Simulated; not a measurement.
# PrTe, LDA: a self-consistent calculation at fixed positions

Program: an electronic-structure code (development build), plane waves with its own PAW datasets. The cell is a known structure type with other elements put in, at an estimated volume. It was generated, and needn't be a real material.

## Input

Lengths are in Å, energies in eV and positions fractional. Keys for the starting density, mixing and convergence are left out.

```yaml
crystal:
  lattice:
    - [0.0, 3.127164, 3.127164]
    - [3.127164, 0.0, 3.127164]
    - [3.127164, 3.127164, 0.0]
  atoms:
    - { symbol: Pr, position: [0.0, 0.0, 0.0] }
    - { symbol: Te, position: [0.5, 0.5, 0.5] }
kpoints:
  mp_grid: { grid: [5, 5, 5], shift: [0.0, 0.0, 0.0] }
magnetization:
  spin_polarized: false
scf:
  occupations: { method: fermi_dirac, width: 0.0727 }
  lower_state_search: "off"
hamiltonian:
  pseudopotentials: { kind: paw }
  xc: lda
basis:
  ecutwfc: 420
```

## Result

- Free energy: -13581.6961 eV per cell, -6790.8480 eV per atom (its zero depends on the PAW datasets)
- Energy extrapolated to zero smearing: -13581.5459 eV per cell
- Valence electrons: 29
- k-points at the start of the run: 10
- Spin: not polarised

Electrons near each atom are the smooth valence density's integral over a sphere (radii in Å: Pr 1.40, Te 1.40). The spheres may overlap, only waves up to 11 Å⁻¹ are summed, and the values aren't ionic charges.

| Atom | Electrons |
|---|---|
| Pr 1 | 10.46 |
| Te 2 | 14.30 |

Long-wave Fourier components of the smooth valence density, as its integral over the cell times exp(-iG·r), in electrons:

| h k l | d, Å | Re | Im |
|---|---|---|---|
| 0 1 0 | 3.611 | -3.85 | 0.00 |
| 1 0 0 | 3.611 | -3.85 | 0.00 |
| 1 1 1 | 3.611 | -3.85 | 0.00 |
| 0 0 1 | 3.611 | -3.85 | 0.00 |
| 0 1 1 | 3.127 | 15.7 | 0.00 |
| 1 0 1 | 3.127 | 15.7 | 0.00 |
| 1 1 0 | 3.127 | 15.7 | 0.00 |
| 1 1 2 | 2.211 | 10.0 | 0.00 |
| 1 2 1 | 2.211 | 10.0 | 0.00 |
| 1 -1 0 | 2.211 | 10.0 | 0.00 |
| 2 1 1 | 2.211 | 10.0 | 0.00 |
| 0 1 -1 | 2.211 | 10.0 | 0.00 |
| 1 0 -1 | 2.211 | 10.0 | 0.00 |
| 1 2 0 | 1.886 | -3.41 | 0.00 |

This state isn't known to be the ground state.
